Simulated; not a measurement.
# Pb2I2F2, PBE0: a self-consistent calculation at fixed positions

Program: an electronic-structure code (development build), plane waves with its own PAW datasets. The cell is strained, with displaced atoms. It was generated, and needn't be a real material.

## Input

Lengths are in Å, energies in eV and positions fractional. Keys for the starting density, mixing and convergence are left out.

```yaml
crystal:
  lattice:
    - [4.294435, -0.088744, 0.022523]
    - [-0.088744, 4.144973, -0.08082]
    - [0.046775, -0.167843, 8.901755]
  atoms:
    - { symbol: Pb, position: [0.291677, 0.279838, 0.136992] }
    - { symbol: Pb, position: [0.718144, 0.758509, 0.858842] }
    - { symbol: I, position: [0.21607, 0.241392, 0.652635] }
    - { symbol: I, position: [0.700857, 0.74447, 0.318163] }
    - { symbol: F, position: [0.718586, 0.257153, 0.020631] }
    - { symbol: F, position: [0.265273, 0.775244, 0.013414] }
kpoints:
  mp_grid: { grid: [3, 3, 1], shift: [0, 0, 0] }
magnetization:
  spin_polarized: false
scf:
  occupations: { method: fermi_dirac }
hamiltonian:
  pseudopotentials: { kind: paw }
  xc: pbe0
basis:
  ecutwfc: 420
```

## Result

The hybrid ran on the mesh above. Its free energy and density were then corrected to a 4×4×2 mesh, by adding the change that a PBE run showed between the two meshes.

- Free energy: -40466.3095 eV per cell, -6744.3849 eV per atom (its zero depends on the PAW datasets)
- Valence electrons: 76
- k-points at the start of the run: 5
- Spin: not polarised

Electrons near each atom are the smooth valence density's integral over a sphere (radii in Å: Pb 1.40, I 1.40, F 0.96). The spheres may overlap, only waves up to 11 Å⁻¹ are summed, and the values aren't ionic charges.

| Atom | Electrons |
|---|---|
| Pb 1 | 11.95 |
| Pb 2 | 11.72 |
| I 3 | 15.07 |
| I 4 | 15.14 |
| F 5 | 6.78 |
| F 6 | 6.76 |

Long-wave Fourier components of the smooth valence density, as its integral over the cell times exp(-iG·r), in electrons:

| h k l | d, Å | Re | Im |
|---|---|---|---|
| 0 0 1 | 8.896 | 14.1 | -2.78 |
| 0 0 2 | 4.448 | -4.47 | -5.26 |
| 1 0 0 | 4.291 | -7.46 | -0.33 |
| 0 1 0 | 4.140 | -0.35 | 0.08 |
| 1 0 1 | 3.879 | 2.61 | 7.84 |
| 1 0 -1 | 3.851 | -11.3 | -4.33 |
| 0 1 -1 | 3.809 | -7.14 | -0.81 |
| 0 1 1 | 3.700 | 6.45 | 4.19 |
| 1 0 2 | 3.103 | -31.0 | -7.27 |
| 0 1 -2 | 3.090 | 33.8 | -4.52 |
| 1 0 -2 | 3.074 | 31.3 | 0.07 |
| 1 -1 0 | 3.044 | 23.9 | 4.08 |
| 0 1 2 | 2.975 | -31.1 | -2.60 |
| 0 0 3 | 2.966 | 16.7 | 1.44 |

This state isn't known to be the ground state.
